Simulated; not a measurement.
# Ba3Cd2As4I, a composed functional: a self-consistent calculation at fixed positions

Program: an electronic-structure code (development build), plane waves with its own PAW datasets. The cell is a crystal's, with a point defect. It was generated, and needn't be a real material.

## Input

Lengths are in Å, energies in eV and positions fractional. Keys for the starting density, mixing and convergence are left out.

```yaml
crystal:
  lattice:
    - [0.018013, 4.821025, 0.035468]
    - [8.812325, -2.377108, 0.000546]
    - [2.848314, -0.041174, -7.106022]
  atoms:
    - { symbol: Ba, position: [0.161042, 0.318634, 0.406048] }
    - { symbol: Ba, position: [0.858416, 0.714699, 0.570482] }
    - { symbol: Ba, position: [0.033997, 0.015661, 0.967662] }
    - { symbol: Cd, position: [0.339845, 0.641556, 0.962249] }
    - { symbol: Cd, position: [0.680655, 0.347759, 0.01348] }
    - { symbol: As, position: [0.25842, 0.423098, 0.792688] }
    - { symbol: As, position: [0.764299, 0.592983, 0.178227] }
    - { symbol: As, position: [0.503277, 0.98009, 0.649574] }
    - { symbol: As, position: [0.476159, 0.004695, 0.314737] }
    - { symbol: I, position: [0.852159, 0.373665, 0.726966] }
kpoints:
  mp_grid: { grid: [4, 3, 3], shift: [0.0, 0.0, 0.0] }
magnetization:
  spin_polarized: false
scf:
  occupations: { method: fermi_dirac }
  lower_state_search: "off"
hamiltonian:
  pseudopotentials: { kind: paw }
  xc: { exchange: { pbe: 0.34, rpbe: 0.66 }, correlation: vwn5 }
basis:
  ecutwfc: 420
```

## Result

- Free energy: -61858.8048 eV per cell, -6185.8805 eV per atom (its zero depends on the PAW datasets)
- Energy extrapolated to zero smearing: -61858.7420 eV per cell
- Valence electrons: 147
- k-points at the start of the run: 19
- Spin: not polarised

Electrons near each atom are the smooth valence density's integral over a sphere (radii in Å: Ba 1.40, Cd 1.40, As 1.40, I 1.40). The spheres may overlap, only waves up to 11 Å⁻¹ are summed, and the values aren't ionic charges.

| Atom | Electrons |
|---|---|
| Ba 1 | 7.40 |
| Ba 2 | 7.45 |
| Ba 3 | 7.38 |
| Cd 4 | 18.78 |
| Cd 5 | 19.12 |
| As 6 | 15.07 |
| As 7 | 14.04 |
| As 8 | 14.03 |
| As 9 | 13.99 |
| I 10 | 16.08 |

Long-wave Fourier components of the smooth valence density, as its integral over the cell times exp(-iG·r), in electrons:

| h k l | d, Å | Re | Im |
|---|---|---|---|
| 0 1 0 | 8.194 | -26.7 | -9.47 |
| 0 0 1 | 7.111 | 24.1 | 17.6 |
| 0 1 1 | 6.748 | -19.9 | -13.1 |
| 1 0 0 | 4.640 | -19.7 | 8.36 |
| 1 -1 0 | 4.609 | -26.1 | -1.58 |
| 0 1 -1 | 4.595 | -39.0 | 11.3 |
| 0 2 1 | 4.306 | -30.7 | -7.15 |
| 0 2 0 | 4.097 | 23.2 | 13.7 |
| 1 -1 -1 | 4.095 | 26.0 | 8.48 |
| 1 0 1 | 4.058 | 6.68 | 7.72 |
| 0 1 2 | 3.819 | 4.28 | 7.94 |
| 1 0 -1 | 3.734 | -14.9 | -4.79 |
| 1 -1 1 | 3.675 | -16.6 | -10.6 |
| 1 1 0 | 3.637 | -6.99 | -13.5 |

This state isn't known to be the ground state.
